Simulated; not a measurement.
# CrFe, r2SCANh: a self-consistent calculation at fixed positions

Program: an electronic-structure code (development build), plane waves with its own PAW datasets. The cell is a known structure type with other elements put in, at an estimated volume. It was generated, and needn't be a real material.

## Input

Lengths are in Å, energies in eV and positions fractional. Keys for the starting density, mixing and convergence are left out.

```yaml
crystal:
  lattice:
    - [2.70515425, 0.0, 0.0]
    - [0.0, 2.70515425, 0.0]
    - [0.0, 0.0, 2.70515425]
  atoms:
    - { symbol: Cr, position: [0.5, 0.5, 0.5], spin: 3.0 }
    - { symbol: Fe, position: [0.0, 0.0, 0.0], spin: 4.0 }
kpoints:
  mp_grid: { grid: [7, 7, 7], shift: [0, 0, 0] }
magnetization:
  spin_polarized: true
scf:
  occupations: { method: fermi_dirac }
hamiltonian:
  pseudopotentials: { kind: paw }
  xc: r2scanh
basis:
  ecutwfc: 500
```

## Result

- Free energy: -7865.2313 eV per cell, -3932.6157 eV per atom (its zero depends on the PAW datasets)
- Energy extrapolated to zero smearing: -7865.2265 eV per cell
- Valence electrons: 30
- k-points at the start of the run: 20
- Spin: collinear
- Total spin moment of the cell: about 1.9 μB

Electrons near each atom are the smooth valence density's integral over a sphere (radii in Å: Cr 1.40, Fe 1.40). The spheres may overlap, only waves up to 11 Å⁻¹ are summed, and the values aren't ionic charges. The spin moments are the program's own, from other spheres that don't overlap.

| Atom | Electrons | Spin moment, μB |
|---|---|---|
| Cr 1 | 14.47 | -0.66 |
| Fe 2 | 16.72 | 2.79 |

Long-wave Fourier components of the smooth valence density, as the integral over the cell of the density times exp(-iG·r), in electrons:

| h k l | d, Å | Re | Im |
|---|---|---|---|
| 0 0 1 | 2.705 | 1.98 | 0.00 |
| 0 1 0 | 2.705 | 1.98 | 0.00 |
| 1 0 0 | 2.705 | 1.98 | 0.00 |
| 0 1 1 | 1.913 | 14.2 | 0.00 |
| 0 1 -1 | 1.913 | 14.2 | 0.00 |
| 1 0 1 | 1.913 | 14.2 | 0.00 |
| 1 0 -1 | 1.913 | 14.2 | 0.00 |
| 1 1 0 | 1.913 | 14.2 | 0.00 |
| 1 -1 0 | 1.913 | 14.2 | 0.00 |
| 1 1 1 | 1.562 | 1.54 | 0.00 |
| 1 1 -1 | 1.562 | 1.54 | 0.00 |
| 1 -1 1 | 1.562 | 1.54 | 0.00 |
| 1 -1 -1 | 1.562 | 1.54 | 0.00 |
| 0 0 2 | 1.353 | 8.70 | 0.00 |

This state isn't known to be the ground state.
